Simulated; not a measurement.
# Ge4La4, r2SCAN: a self-consistent calculation at fixed positions

Program: an electronic-structure code (development build), plane waves with its own PAW datasets. The cell is disordered. It was generated, and needn't be a real material.

## Input

Lengths are in Å, energies in eV and positions fractional. Keys for the starting density, mixing and convergence are left out.

```yaml
crystal:
  lattice:
    - [6.362648, -2.643935, -0.653284]
    - [5.583782, 4.910511, -0.680677]
    - [0.631037, 1.459271, 4.966644]
  atoms:
    - { symbol: Ge, position: [0.604972, 0.377551, 0.295598] }
    - { symbol: Ge, position: [0.552727, 0.133695, 0.068491] }
    - { symbol: Ge, position: [0.218037, 0.653564, 0.502862] }
    - { symbol: Ge, position: [0.303594, 0.839404, 0.119055] }
    - { symbol: La, position: [0.407369, 0.962627, 0.594764] }
    - { symbol: La, position: [0.066066, 0.340652, 0.878745] }
    - { symbol: La, position: [0.794843, 0.675294, 0.248468] }
    - { symbol: La, position: [0.895674, 0.986811, 0.724887] }
kpoints:
  mp_grid: { grid: [3, 3, 4], shift: [0.0, 0.0, 0.0] }
magnetization:
  spin_polarized: false
scf:
  occupations: { method: fermi_dirac, width: 0.0965 }
  lower_state_search: "off"
hamiltonian:
  pseudopotentials: { kind: paw }
  xc: r2scan
basis:
  ecutwfc: 500
```

## Result

- Free energy: -42271.5639 eV per cell, -5283.9455 eV per atom (its zero depends on the PAW datasets)
- Energy extrapolated to zero smearing: -42271.4549 eV per cell
- Valence electrons: 100
- k-points at the start of the run: 19
- Spin: not polarised

Electrons near each atom are the smooth valence density's integral over a sphere (radii in Å: Ge 1.40, La 1.40). The spheres may overlap, only waves up to 11 Å⁻¹ are summed, and the values aren't ionic charges.

| Atom | Electrons |
|---|---|
| Ge 1 | 12.79 |
| Ge 2 | 13.06 |
| Ge 3 | 12.89 |
| Ge 4 | 13.08 |
| La 5 | 8.29 |
| La 6 | 8.22 |
| La 7 | 8.34 |
| La 8 | 8.31 |

Long-wave Fourier components of the smooth valence density, as its integral over the cell times exp(-iG·r), in electrons:

| h k l | d, Å | Re | Im |
|---|---|---|---|
| 0 1 0 | 6.470 | 7.32 | 6.13 |
| 1 1 0 | 6.088 | 9.63 | 5.70 |
| 1 0 0 | 6.083 | -14.1 | -7.35 |
| 0 0 1 | 5.027 | 2.52 | -15.5 |
| 0 1 1 | 4.569 | 15.2 | -2.12 |
| 1 0 -1 | 4.302 | -12.0 | -14.9 |
| 1 1 1 | 3.966 | -11.6 | -13.7 |
| 1 1 -1 | 3.792 | -9.32 | 4.01 |
| 1 2 0 | 3.658 | 1.93 | 4.62 |
| 1 -1 0 | 3.655 | -25.7 | -11.4 |
| 0 1 -1 | 3.557 | 9.92 | -19.9 |
| 1 0 1 | 3.554 | 0.66 | 22.7 |
| 2 1 0 | 3.448 | -12.9 | -10.1 |
| 1 -1 -1 | 3.404 | 17.9 | -9.85 |

This state isn't known to be the ground state.
